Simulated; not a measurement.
# Cs3KPd2C4, PBE: a self-consistent calculation at fixed positions

Program: an electronic-structure code (development build), plane waves with its own PAW datasets. The cell is a crystal's, with a point defect. It was generated, and needn't be a real material.

## Input

Lengths are in Å, energies in eV and positions fractional. Keys for the starting density, mixing and convergence are left out.

```yaml
crystal:
  lattice:
    - [2.796539, 4.902337, 0.004553]
    - [-2.774533, 4.894584, 5.280603]
    - [2.789562, -4.893356, 5.287451]
  atoms:
    - { symbol: Cs, position: [0.323205, 0.804869, 0.467733] }
    - { symbol: Cs, position: [0.339846, 0.313145, 0.969783] }
    - { symbol: Cs, position: [0.667713, 0.706331, 0.03039] }
    - { symbol: K, position: [0.648738, 0.196596, 0.516023] }
    - { symbol: Pd, position: [0.0056, 0.988086, 0.005067] }
    - { symbol: Pd, position: [0.020122, 0.48638, 0.506457] }
    - { symbol: C, position: [0.016134, 0.183298, 0.186439] }
    - { symbol: C, position: [0.998966, 0.684252, 0.67863] }
    - { symbol: C, position: [0.99418, 0.303969, 0.304064] }
    - { symbol: C, position: [0.008203, 0.813784, 0.817169] }
kpoints:
  mp_grid: { grid: [4, 3, 3], shift: [0.0, 0.0, 0.0] }
magnetization:
  spin_polarized: false
scf:
  occupations: { method: tetrahedron }
  lower_state_search: "off"
hamiltonian:
  pseudopotentials: { kind: paw }
  xc: pbe
basis:
  ecutwfc: 420
```

## Result

- Free energy: -33498.5172 eV per cell, -3349.8517 eV per atom (its zero depends on the PAW datasets)
- Valence electrons: 88
- k-points at the start of the run: 19
- Spin: not polarised

Electrons near each atom are the smooth valence density's integral over a sphere (radii in Å: Cs 1.40, K 1.40, Pd 1.40, C 1.06). The spheres may overlap, only waves up to 11 Å⁻¹ are summed, and the values aren't ionic charges.

| Atom | Electrons |
|---|---|
| Cs 1 | 6.70 |
| Cs 2 | 6.70 |
| Cs 3 | 6.70 |
| K 4 | 7.81 |
| Pd 5 | 17.65 |
| Pd 6 | 17.54 |
| C 7 | 4.28 |
| C 8 | 3.96 |
| C 9 | 4.24 |
| C 10 | 3.99 |

Long-wave Fourier components of the smooth valence density, as its integral over the cell times exp(-iG·r), in electrons:

| h k l | d, Å | Re | Im |
|---|---|---|---|
| 0 0 1 | 7.148 | -0.59 | -0.69 |
| 0 1 0 | 7.131 | 0.52 | -0.59 |
| 0 1 1 | 5.284 | 17.3 | 1.94 |
| 1 1 0 | 4.982 | 0.68 | 3.07 |
| 1 0 -1 | 4.975 | 0.70 | 0.82 |
| 1 1 -1 | 4.898 | 32.1 | 0.01 |
| 1 0 0 | 4.854 | 31.3 | -2.28 |
| 0 1 -1 | 4.841 | 32.1 | 5.24 |
| 1 2 0 | 3.593 | 35.3 | 0.98 |
| 1 0 -2 | 3.592 | 4.88 | 1.68 |
| 1 1 1 | 3.579 | 5.01 | -2.70 |
| 0 0 2 | 3.574 | 35.6 | -1.85 |
| 1 -1 -1 | 3.570 | 35.2 | -1.46 |
| 0 2 0 | 3.566 | 4.16 | 3.58 |

This state isn't known to be the ground state.
